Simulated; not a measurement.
# F12Ag2Sn2, PBE: a self-consistent calculation at fixed positions

Program: an electronic-structure code (development build), plane waves with its own PAW datasets. The cell is a slab in vacuum. It was generated, and needn't be a real material.

## Input

Lengths are in Å, energies in eV and positions fractional. Keys for the starting density, mixing and convergence are left out.

```yaml
crystal:
  lattice:
    - [5.304151, 0.0, 0.0]
    - [0.496855, 6.038595, 0.0]
    - [0.0, 0.0, 17.281252]
  atoms:
    - { symbol: F, position: [0.74184, 0.807638, 0.044367] }
    - { symbol: F, position: [0.187279, 0.26886, 0.256542] }
    - { symbol: F, position: [0.470682, 0.338743, 0.030473] }
    - { symbol: F, position: [0.948996, 0.773129, 0.253769] }
    - { symbol: F, position: [0.126564, 0.956029, 0.124123] }
    - { symbol: F, position: [0.595682, 0.375734, 0.325318] }
    - { symbol: F, position: [0.546486, 0.640398, 0.170895] }
    - { symbol: F, position: [0.059198, 0.06396, 0.387292] }
    - { symbol: F, position: [0.659503, 0.112981, 0.168312] }
    - { symbol: F, position: [0.14011, 0.528976, 0.381653] }
    - { symbol: F, position: [0.014573, 0.545694, 0.116131] }
    - { symbol: F, position: [0.478863, 0.937171, 0.335408] }
    - { symbol: Ag, position: [0.369538, 0.307954, 0.149072] }
    - { symbol: Ag, position: [0.802175, 0.711808, 0.357747] }
    - { symbol: Sn, position: [0.825088, 0.807294, 0.147163] }
    - { symbol: Sn, position: [0.29203, 0.22428, 0.355494] }
kpoints:
  mp_grid: { grid: [4, 3, 1], shift: [0.0, 0.5, 0.0] }
magnetization:
  spin_polarized: false
scf:
  occupations: { method: fermi_dirac }
  lower_state_search: "off"
hamiltonian:
  pseudopotentials: { kind: paw }
  xc: pbe
basis:
  ecutwfc: 420
```

## Result

- Free energy: -36921.8014 eV per cell, -2307.6126 eV per atom (its zero depends on the PAW datasets)
- Energy extrapolated to zero smearing: -36921.6770 eV per cell
- Valence electrons: 150
- k-points at the start of the run: 7
- Spin: not polarised

Electrons near each atom are the smooth valence density's integral over a sphere (radii in Å: F 0.96, Ag 1.40, Sn 1.40). The spheres may overlap, only waves up to 11 Å⁻¹ are summed, and the values aren't ionic charges.

| Atom | Electrons |
|---|---|
| F 1 | 6.73 |
| F 2 | 6.82 |
| F 3 | 6.47 |
| F 4 | 6.77 |
| F 5 | 6.71 |
| F 6 | 6.68 |
| F 7 | 6.75 |
| F 8 | 6.84 |
| F 9 | 6.77 |
| F 10 | 6.72 |
| F 11 | 6.72 |
| F 12 | 6.73 |
| Ag 13 | 17.98 |
| Ag 14 | 18.05 |
| Sn 15 | 13.44 |
| Sn 16 | 13.57 |

Long-wave Fourier components of the smooth valence density, as its integral over the cell times exp(-iG·r), in electrons:

| h k l | d, Å | Re | Im |
|---|---|---|---|
| 0 0 1 | 17.281 | 12.3 | -111 |
| 0 0 2 | 8.641 | -29.2 | -4.78 |
| 0 1 0 | 6.039 | -3.18 | 1.97 |
| 0 0 3 | 5.760 | 9.63 | -36.2 |
| 0 1 1 | 5.701 | -0.38 | 1.01 |
| 0 1 -1 | 5.701 | -2.40 | -2.00 |
| 1 0 0 | 5.286 | -1.87 | 1.74 |
| 1 0 1 | 5.055 | -10.4 | 5.33 |
| 1 0 -1 | 5.055 | -10.3 | 4.87 |
| 0 1 2 | 4.950 | -1.95 | 1.83 |
| 0 1 -2 | 4.950 | -0.08 | 1.88 |
| 1 0 2 | 4.509 | 2.84 | 10.0 |
| 1 0 -2 | 4.509 | -2.43 | -6.19 |
| 0 0 4 | 4.320 | -59.4 | -7.35 |

This state isn't known to be the ground state.
